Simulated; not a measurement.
# C2Rb2Pt, PBE: a self-consistent calculation at fixed positions

Program: an electronic-structure code (development build), plane waves with its own PAW datasets. The cell is a known structure type with other elements put in, at an estimated volume. It was generated, and needn't be a real material.

## Input

Lengths are in Å, energies in eV and positions fractional. Keys for the starting density, mixing and convergence are left out.

```yaml
crystal:
  lattice:
    - [2.691757, 4.662259, 0.0]
    - [-2.691757, 4.662259, 0.0]
    - [0.0, 0.0, 5.313885]
  atoms:
    - { symbol: C, position: [0.0, 0.0, 0.3809] }
    - { symbol: C, position: [0.0, 0.0, 0.6191] }
    - { symbol: Rb, position: [0.3333, 0.3334, 0.2775] }
    - { symbol: Rb, position: [0.6667, 0.6666, 0.7225] }
    - { symbol: Pt, position: [0.0, 0.0, 0.0] }
kpoints:
  mp_grid: { grid: [4, 4, 4], shift: [0.0, 0.0, 0.5] }
magnetization:
  spin_polarized: false
scf:
  occupations: { method: fermi_dirac }
  lower_state_search: "off"
hamiltonian:
  pseudopotentials: { kind: paw }
  xc: pbe
basis:
  ecutwfc: 420
```

## Result

- Free energy: -19559.9434 eV per cell, -3911.9887 eV per atom (its zero depends on the PAW datasets)
- Energy extrapolated to zero smearing: -19559.9434 eV per cell
- Valence electrons: 44
- k-points at the start of the run: 20
- Spin: not polarised

Electrons near each atom are the smooth valence density's integral over a sphere (radii in Å: C 1.06, Rb 1.40, Pt 1.40). The spheres may overlap, only waves up to 11 Å⁻¹ are summed, and the values aren't ionic charges.

| Atom | Electrons |
|---|---|
| C 1 | 4.29 |
| C 2 | 4.29 |
| Rb 3 | 7.47 |
| Rb 4 | 7.47 |
| Pt 5 | 17.18 |

Long-wave Fourier components of the smooth valence density, as its integral over the cell times exp(-iG·r), in electrons:

| h k l | d, Å | Re | Im |
|---|---|---|---|
| 0 0 1 | 5.314 | 8.00 | 0.00 |
| 0 1 0 | 4.662 | 14.9 | 0.00 |
| 1 1 0 | 4.662 | 14.9 | 0.00 |
| 1 0 0 | 4.662 | 14.9 | 0.00 |
| 0 1 1 | 3.505 | 0.69 | 0.00 |
| 0 1 -1 | 3.505 | 17.8 | 0.00 |
| 1 1 1 | 3.505 | 17.8 | 0.00 |
| 1 1 -1 | 3.505 | 0.69 | 0.00 |
| 1 0 1 | 3.505 | 0.69 | 0.00 |
| 1 0 -1 | 3.505 | 17.8 | 0.00 |
| 1 2 0 | 2.692 | 20.8 | 0.00 |
| 1 -1 0 | 2.692 | 20.8 | 0.00 |
| 2 1 0 | 2.692 | 20.8 | 0.00 |
| 0 0 2 | 2.657 | 3.43 | 0.00 |

This state isn't known to be the ground state.
